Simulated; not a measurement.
# Li4Sm4O8, a composed functional: a self-consistent calculation at fixed positions

Program: an electronic-structure code (development build), plane waves with its own PAW datasets. The cell is a known structure type with other elements put in, then strained and with its atoms displaced. It was generated, and needn't be a real material.

## Input

Lengths are in Å, energies in eV and positions fractional. Keys for the starting density, mixing and convergence are left out.

```yaml
crystal:
  lattice:
    - [6.077024, 0.076823, -0.050757]
    - [0.077638, 6.284943, -0.025137]
    - [-3.015815, -0.05967, 5.739619]
  atoms:
    - { symbol: Li, position: [0.267902, 0.630829, 0.017109] }
    - { symbol: Li, position: [0.727408, 0.110016, 0.482299] }
    - { symbol: Li, position: [0.754285, 0.372679, 0.982077] }
    - { symbol: Li, position: [0.237045, 0.866029, 0.470787] }
    - { symbol: Sm, position: [0.242051, 0.101526, 0.999071] }
    - { symbol: Sm, position: [0.73501, 0.623427, 0.484907] }
    - { symbol: Sm, position: [0.740118, 0.856921, 0.97213] }
    - { symbol: Sm, position: [0.254618, 0.38576, 0.502534] }
    - { symbol: O, position: [0.982644, 0.142736, 0.196261] }
    - { symbol: O, position: [0.969202, 0.649459, 0.272242] }
    - { symbol: O, position: [0.975702, 0.839493, 0.81306] }
    - { symbol: O, position: [0.013205, 0.337846, 0.697532] }
    - { symbol: O, position: [0.468616, 0.088715, 0.772235] }
    - { symbol: O, position: [0.53205, 0.60002, 0.76478] }
    - { symbol: O, position: [0.560899, 0.913806, 0.283003] }
    - { symbol: O, position: [0.441367, 0.385752, 0.248299] }
kpoints:
  mp_grid: { grid: [4, 3, 3], shift: [0.5, 0.0, 0.5] }
magnetization:
  spin_polarized: false
scf:
  occupations: { method: gaussian, width: 0.0767 }
  lower_state_search: "off"
hamiltonian:
  pseudopotentials: { kind: paw }
  xc: { exchange: { rpw86: 0.78, rpbe: 0.22 }, correlation: pbe }
basis:
  ecutwfc: 420
```

## Result

- Free energy: -38585.8560 eV per cell, -2411.6160 eV per atom (its zero depends on the PAW datasets)
- Energy extrapolated to zero smearing: -38585.7658 eV per cell
- Valence electrons: 124
- k-points at the start of the run: 18
- Spin: not polarised

Electrons near each atom are the smooth valence density's integral over a sphere (radii in Å: Li 1.40, Sm 1.40, O 0.95). The spheres may overlap, only waves up to 11 Å⁻¹ are summed, and the values aren't ionic charges.

| Atom | Electrons |
|---|---|
| Li 1 | 2.83 |
| Li 2 | 3.44 |
| Li 3 | 2.96 |
| Li 4 | 2.74 |
| Sm 5 | 13.86 |
| Sm 6 | 13.87 |
| Sm 7 | 14.17 |
| Sm 8 | 13.83 |
| O 9 | 5.63 |
| O 10 | 5.68 |
| O 11 | 5.74 |
| O 12 | 5.64 |
| O 13 | 5.67 |
| O 14 | 5.73 |
| O 15 | 5.71 |
| O 16 | 5.67 |

Long-wave Fourier components of the smooth valence density, as its integral over the cell times exp(-iG·r), in electrons:

| h k l | d, Å | Re | Im |
|---|---|---|---|
| 0 1 0 | 6.283 | 0.69 | 2.92 |
| 0 0 1 | 5.714 | 1.57 | 0.21 |
| 1 0 -1 | 5.374 | 2.63 | 0.85 |
| 1 0 0 | 5.355 | -1.20 | 2.21 |
| 0 1 -1 | 4.243 | 30.2 | 0.79 |
| 0 1 1 | 4.212 | 28.3 | 2.96 |
| 1 1 -1 | 4.137 | -0.13 | -1.15 |
| 1 1 0 | 4.114 | -28.6 | -0.39 |
| 1 -1 0 | 4.039 | 29.4 | 1.35 |
| 1 -1 -1 | 4.033 | 2.60 | -4.89 |
| 1 0 -2 | 3.234 | 7.94 | 3.33 |
| 1 0 1 | 3.221 | 2.04 | -0.83 |
| 0 2 0 | 3.142 | 1.79 | -0.40 |
| 2 0 -1 | 3.038 | -0.61 | 0.86 |

This state isn't known to be the ground state.
